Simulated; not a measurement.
# Pa, PBE0: a self-consistent calculation at fixed positions

Program: an electronic-structure code (development build), plane waves with its own PAW datasets. The cell is a known structure type with other elements put in, then strained and with its atoms displaced. It was generated, and needn't be a real material.

## Input

Lengths are in Å, energies in eV and positions fractional. Keys for the starting density, mixing and convergence are left out.

```yaml
crystal:
  lattice:
    - [-2.255634, 2.238435, 2.210573]
    - [2.289923, -2.21718, 2.223606]
    - [2.222689, 2.184234, -2.189317]
  atoms:
    - { symbol: Pa, position: [0.002247, 0.008774, 0.000968] }
kpoints:
  mp_grid: { grid: [3, 3, 4], shift: [0, 0, 0] }
magnetization:
  spin_polarized: false
scf:
  occupations: { method: methfessel_paxton, width: 0.0404 }
hamiltonian:
  pseudopotentials: { kind: paw }
  xc: pbe0
basis:
  ecutwfc: 420
```

## Result

The hybrid ran on the mesh above. Its free energy and density were then corrected to a 6×6×6 mesh, by adding the change that a PBE run showed between the two meshes.

- Free energy: -13642.7976 eV per cell, -13642.7976 eV per atom (its zero depends on the PAW datasets)
- Valence electrons: 13
- k-points at the start of the run: 19
- Spin: not polarised

Electrons near each atom are the smooth valence density's integral over a sphere (radii in Å: Pa 1.40). The spheres may overlap, only waves up to 11 Å⁻¹ are summed, and the values aren't ionic charges.

| Atom | Electrons |
|---|---|
| Pa 1 | 9.35 |

Long-wave Fourier components of the smooth valence density, as its integral over the cell times exp(-iG·r), in electrons:

| h k l | d, Å | Re | Im |
|---|---|---|---|
| 0 1 0 | 3.187 | 4.94 | -0.27 |
| 1 -1 0 | 3.182 | 4.94 | 0.20 |
| 1 0 0 | 3.146 | 4.78 | -0.07 |
| 1 0 -1 | 3.138 | 4.82 | -0.04 |
| 0 0 1 | 3.135 | 4.78 | -0.03 |
| 0 1 -1 | 3.116 | 4.72 | -0.23 |
| 1 -1 -1 | 2.256 | 2.40 | 0.11 |
| 1 1 -1 | 2.217 | 2.37 | -0.15 |
| 1 -1 1 | 2.211 | 2.35 | 0.08 |
| 1 -2 0 | 1.846 | 1.24 | 0.12 |
| 0 1 1 | 1.834 | 1.16 | -0.07 |
| 2 -1 -1 | 1.833 | 1.17 | 0.04 |
| 1 1 0 | 1.825 | 1.13 | -0.08 |
| 2 -1 0 | 1.822 | 1.12 | 0.03 |

A later search on this cell and these settings reached a lower state, so the state above isn't the ground state.
